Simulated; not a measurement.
# Sr2Cd4, PBE: a self-consistent calculation at fixed positions

Program: an electronic-structure code (development build), plane waves with its own PAW datasets. The cell is strained, with displaced atoms. It was generated, and needn't be a real material.

## Input

Lengths are in Å, energies in eV and positions fractional. Keys for the starting density, mixing and convergence are left out.

```yaml
crystal:
  lattice:
    - [-2.641568, 3.957468, 4.162521]
    - [5.205856, -0.038699, -0.009472]
    - [2.580152, 4.056989, -4.293496]
  atoms:
    - { symbol: Sr, position: [0.29563, 0.05517, 0.205126] }
    - { symbol: Sr, position: [0.704926, 0.951322, 0.804704] }
    - { symbol: Cd, position: [0.892499, 0.337226, 0.221935] }
    - { symbol: Cd, position: [0.293562, 0.328193, 0.594683] }
    - { symbol: Cd, position: [0.099275, 0.684294, 0.781589] }
    - { symbol: Cd, position: [0.723443, 0.672023, 0.38937] }
kpoints:
  mp_grid: { grid: [3, 4, 3], shift: [0.5, 0.5, 0.0] }
magnetization:
  spin_polarized: false
scf:
  occupations: { method: fermi_dirac }
  lower_state_search: "off"
hamiltonian:
  pseudopotentials: { kind: paw }
  xc: pbe
basis:
  ecutwfc: 420
```

## Result

- Free energy: -40108.2941 eV per cell, -6684.7157 eV per atom (its zero depends on the PAW datasets)
- Energy extrapolated to zero smearing: -40108.2232 eV per cell
- Valence electrons: 100
- k-points at the start of the run: 18
- Spin: not polarised

Electrons near each atom are the smooth valence density's integral over a sphere (radii in Å: Sr 1.40, Cd 1.40). The spheres may overlap, only waves up to 11 Å⁻¹ are summed, and the values aren't ionic charges.

| Atom | Electrons |
|---|---|
| Sr 1 | 8.00 |
| Sr 2 | 8.00 |
| Cd 3 | 18.76 |
| Cd 4 | 18.76 |
| Cd 5 | 18.75 |
| Cd 6 | 18.77 |

Long-wave Fourier components of the smooth valence density, as its integral over the cell times exp(-iG·r), in electrons:

| h k l | d, Å | Re | Im |
|---|---|---|---|
| 0 0 1 | 5.909 | -17.1 | -1.66 |
| 1 0 0 | 5.718 | 16.2 | 1.16 |
| 1 -1 -1 | 4.439 | -26.5 | 0.68 |
| 0 1 0 | 4.423 | -18.2 | 0.78 |
| 1 -1 0 | 4.395 | 2.56 | -4.42 |
| 0 1 1 | 4.335 | -1.75 | 3.92 |
| 1 0 -1 | 4.222 | -17.1 | 1.16 |
| 1 0 1 | 4.005 | 35.4 | 0.67 |
| 0 1 -1 | 3.067 | 22.7 | -0.93 |
| 1 -1 -2 | 3.057 | 23.9 | 2.53 |
| 2 -1 -1 | 3.023 | -21.3 | 2.55 |
| 1 -1 1 | 3.014 | -27.0 | 0.71 |
| 1 1 0 | 2.993 | -21.0 | 1.03 |
| 0 1 2 | 2.980 | -31.9 | -2.15 |

This state isn't known to be the ground state.
